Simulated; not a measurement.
# Tb2Cr2O8, r2SCAN: a self-consistent calculation at fixed positions

Program: an electronic-structure code (development build), plane waves with its own PAW datasets. The cell is a slab in vacuum. It was generated, and needn't be a real material.

## Input

Lengths are in Å, energies in eV and positions fractional. Keys for the starting density, mixing and convergence are left out.

```yaml
crystal:
  lattice:
    - [6.009352, 0.0, 0.0]
    - [2.711398, 5.34929, 0.0]
    - [0.0, 0.0, 21.01548613]
  atoms:
    - { symbol: Tb, position: [0.96421, 0.940776, 0.41086012] }
    - { symbol: Tb, position: [0.952156, 0.465606, 0.52238179] }
    - { symbol: Cr, position: [0.486912, 0.446626, 0.40446364] }
    - { symbol: Cr, position: [0.434196, 0.953816, 0.52291216] }
    - { symbol: O, position: [0.197608, 0.532249, 0.44691966] }
    - { symbol: O, position: [0.186848, 0.028138, 0.47681845] }
    - { symbol: O, position: [0.874829, 0.220683, 0.59336267] }
    - { symbol: O, position: [0.364909, 0.246068, 0.56790387] }
    - { symbol: O, position: [0.724125, 0.874144, 0.48142344] }
    - { symbol: O, position: [0.017238, 0.718474, 0.59553636] }
    - { symbol: O, position: [0.525252, 0.690884, 0.56583289] }
    - { symbol: O, position: [0.717647, 0.373368, 0.44970623] }
kpoints:
  mp_grid: { grid: [4, 4, 1], shift: [0.0, 0.5, 0.0] }
magnetization:
  spin_polarized: false
scf:
  occupations: { method: fermi_dirac, width: 0.0242 }
hamiltonian:
  pseudopotentials: { kind: paw }
  xc: r2scan
efield:
  axis: 3
  dipole_correction: true
basis:
  ecutwfc: 500
```

## Result

- Free energy: -31209.4602 eV per cell, -2600.7883 eV per atom (its zero depends on the PAW datasets)
- Energy extrapolated to zero smearing: -31209.4412 eV per cell
- Valence electrons: 114
- k-points at the start of the run: 8
- Spin: not polarised

Electrons near each atom are the smooth valence density's integral over a sphere (radii in Å: Tb 1.40, Cr 1.40, O 0.95). The spheres may overlap, only waves up to 11 Å⁻¹ are summed, and the values aren't ionic charges.

| Atom | Electrons |
|---|---|
| Tb 1 | 16.86 |
| Tb 2 | 16.83 |
| Cr 3 | 14.64 |
| Cr 4 | 15.45 |
| O 5 | 5.68 |
| O 6 | 5.81 |
| O 7 | 5.26 |
| O 8 | 5.44 |
| O 9 | 5.70 |
| O 10 | 5.24 |
| O 11 | 5.56 |
| O 12 | 5.84 |

Long-wave Fourier components of the smooth valence density, as its integral over the cell times exp(-iG·r), in electrons:

| h k l | d, Å | Re | Im |
|---|---|---|---|
| 0 0 1 | 21.015 | -103 | -6.72 |
| 0 0 2 | 10.508 | 75.6 | 10.2 |
| 0 0 3 | 7.005 | -40.1 | -8.83 |
| 1 0 0 | 5.360 | 9.32 | 2.93 |
| 0 1 0 | 5.349 | -2.55 | 1.47 |
| 0 0 4 | 5.254 | 7.98 | 3.47 |
| 1 0 1 | 5.194 | -7.47 | -1.79 |
| 1 0 -1 | 5.194 | -8.87 | -2.85 |
| 0 1 1 | 5.184 | 2.52 | -2.26 |
| 0 1 -1 | 5.184 | 1.77 | -0.63 |
| 1 1 0 | 5.115 | 2.94 | -0.71 |
| 1 1 1 | 4.970 | 10.3 | -12.5 |
| 1 1 -1 | 4.970 | -7.83 | 18.7 |
| 1 0 2 | 4.775 | 3.76 | 0.93 |

This state isn't known to be the ground state.
